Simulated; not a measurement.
# Na2Tl2Pt, r2SCAN0: a self-consistent calculation at fixed positions

Program: an electronic-structure code (development build), plane waves with its own PAW datasets. The cell is a known structure type with other elements put in, at an estimated volume. It was generated, and needn't be a real material.

## Input

Lengths are in Å, energies in eV and positions fractional. Keys for the starting density, mixing and convergence are left out.

```yaml
crystal:
  lattice:
    - [0.0, 3.669486, 0.0]
    - [5.394227, 0.0, 0.0]
    - [2.697113, 1.834743, -5.640114]
  atoms:
    - { symbol: Na, position: [0.32, 0.32, 0.36] }
    - { symbol: Na, position: [0.68, 0.68, 0.64] }
    - { symbol: Tl, position: [0.36, 0.86, 0.28] }
    - { symbol: Tl, position: [0.64, 0.14, 0.72] }
    - { symbol: Pt, position: [0.0, 0.0, 0.0] }
kpoints:
  mp_grid: { grid: [3, 2, 2], shift: [0, 0, 0] }
magnetization:
  spin_polarized: false
scf:
  occupations: { method: gaussian, width: 0.0587 }
hamiltonian:
  pseudopotentials: { kind: paw }
  xc: r2scan0
basis:
  ecutwfc: 500
```

## Result

The hybrid ran on the mesh above. Its free energy and density were then corrected to a 5×4×3 mesh, by adding the change that an r2SCAN run showed between the two meshes.

- Free energy: -38419.0735 eV per cell, -7683.8147 eV per atom (its zero depends on the PAW datasets)
- Valence electrons: 62
- k-points at the start of the run: 6
- Spin: not polarised

Electrons near each atom are the smooth valence density's integral over a sphere (radii in Å: Na 1.40, Tl 1.40, Pt 1.40). The spheres may overlap, only waves up to 11 Å⁻¹ are summed, and the values aren't ionic charges.

| Atom | Electrons |
|---|---|
| Na 1 | 8.47 |
| Na 2 | 8.47 |
| Tl 3 | 11.77 |
| Tl 4 | 11.77 |
| Pt 5 | 17.56 |

Long-wave Fourier components of the smooth valence density, as its integral over the cell times exp(-iG·r), in electrons:

| h k l | d, Å | Re | Im |
|---|---|---|---|
| 0 0 1 | 5.640 | 1.29 | 0.00 |
| 0 1 0 | 4.866 | 21.0 | 0.00 |
| 0 1 1 | 4.866 | 21.0 | 0.00 |
| 1 0 0 | 3.490 | -3.59 | 0.00 |
| 1 0 1 | 3.490 | -3.58 | 0.00 |
| 0 1 2 | 3.085 | 11.6 | 0.00 |
| 0 1 -1 | 3.085 | 11.6 | 0.00 |
| 1 1 1 | 3.034 | 10.3 | 0.00 |
| 1 -1 0 | 3.034 | 10.4 | 0.00 |
| 0 0 2 | 2.820 | -3.85 | 0.00 |
| 0 2 1 | 2.697 | 34.6 | 0.00 |
| 1 1 0 | 2.672 | 3.96 | 0.00 |
| 1 1 2 | 2.672 | 3.96 | 0.00 |
| 1 -1 -1 | 2.672 | 3.96 | 0.00 |

This state isn't known to be the ground state.
